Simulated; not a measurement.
# K4Ge2As3, a composed functional: a self-consistent calculation at fixed positions

Program: an electronic-structure code (development build), plane waves with its own PAW datasets. The cell is a crystal's, with a point defect. It was generated, and needn't be a real material.

## Input

Lengths are in Å, energies in eV and positions fractional. Keys for the starting density, mixing and convergence are left out.

```yaml
crystal:
  lattice:
    - [0.013908, 0.001877, 6.529342]
    - [6.649509, -3.503815, 3.27778]
    - [6.627807, 3.489076, -3.249547]
  atoms:
    - { symbol: K, position: [0.327644, 0.027285, 0.700607] }
    - { symbol: K, position: [0.659735, 0.958941, 0.335139] }
    - { symbol: K, position: [0.131444, 0.702192, 0.00799] }
    - { symbol: K, position: [0.853298, 0.322711, 0.993694] }
    - { symbol: Ge, position: [0.255661, 0.51316, 0.485839] }
    - { symbol: Ge, position: [0.737632, 0.464188, 0.55474] }
    - { symbol: As, position: [0.343916, 0.780802, 0.3787] }
    - { symbol: As, position: [0.672661, 0.21479, 0.575863] }
    - { symbol: As, position: [0.184796, 0.42447, 0.788262] }
kpoints:
  mp_grid: { grid: [4, 3, 3], shift: [0.5, 0.0, 0.0] }
magnetization:
  spin_polarized: false
scf:
  occupations: { method: fermi_dirac, width: 0.0958 }
  lower_state_search: "off"
hamiltonian:
  pseudopotentials: { kind: paw }
  xc: { exchange: r2scan, correlation: pbesol }
basis:
  ecutwfc: 500
```

## Result

- Free energy: -29412.4128 eV per cell, -3268.0459 eV per atom (its zero depends on the PAW datasets)
- Energy extrapolated to zero smearing: -29412.3738 eV per cell
- Valence electrons: 109
- k-points at the start of the run: 18
- Spin: not polarised

Electrons near each atom are the smooth valence density's integral over a sphere (radii in Å: K 1.40, Ge 1.40, As 1.40). The spheres may overlap, only waves up to 11 Å⁻¹ are summed, and the values aren't ionic charges.

| Atom | Electrons |
|---|---|
| K 1 | 7.81 |
| K 2 | 7.85 |
| K 3 | 7.86 |
| K 4 | 7.85 |
| Ge 5 | 12.96 |
| Ge 6 | 13.35 |
| As 7 | 14.35 |
| As 8 | 14.31 |
| As 9 | 14.05 |

Long-wave Fourier components of the smooth valence density, as its integral over the cell times exp(-iG·r), in electrons:

| h k l | d, Å | Re | Im |
|---|---|---|---|
| 0 1 1 | 6.639 | 31.6 | -12.6 |
| 0 1 0 | 6.194 | -22.3 | -6.85 |
| 0 0 1 | 6.183 | -34.3 | 13.7 |
| 1 1 0 | 5.869 | 11.4 | 7.43 |
| 1 0 -1 | 5.849 | 21.5 | -12.8 |
| 1 0 0 | 4.774 | -7.16 | -11.0 |
| 1 1 -1 | 4.772 | -8.42 | 9.15 |
| 1 2 0 | 3.883 | 1.16 | -4.20 |
| 1 1 1 | 3.879 | -14.4 | -9.75 |
| 1 -1 -1 | 3.873 | 2.24 | -3.63 |
| 1 0 -2 | 3.866 | -20.5 | 15.6 |
| 0 2 1 | 3.744 | -15.4 | 13.5 |
| 0 1 2 | 3.736 | -40.1 | -0.32 |
| 1 2 1 | 3.671 | -0.87 | 10.9 |

This state isn't known to be the ground state.
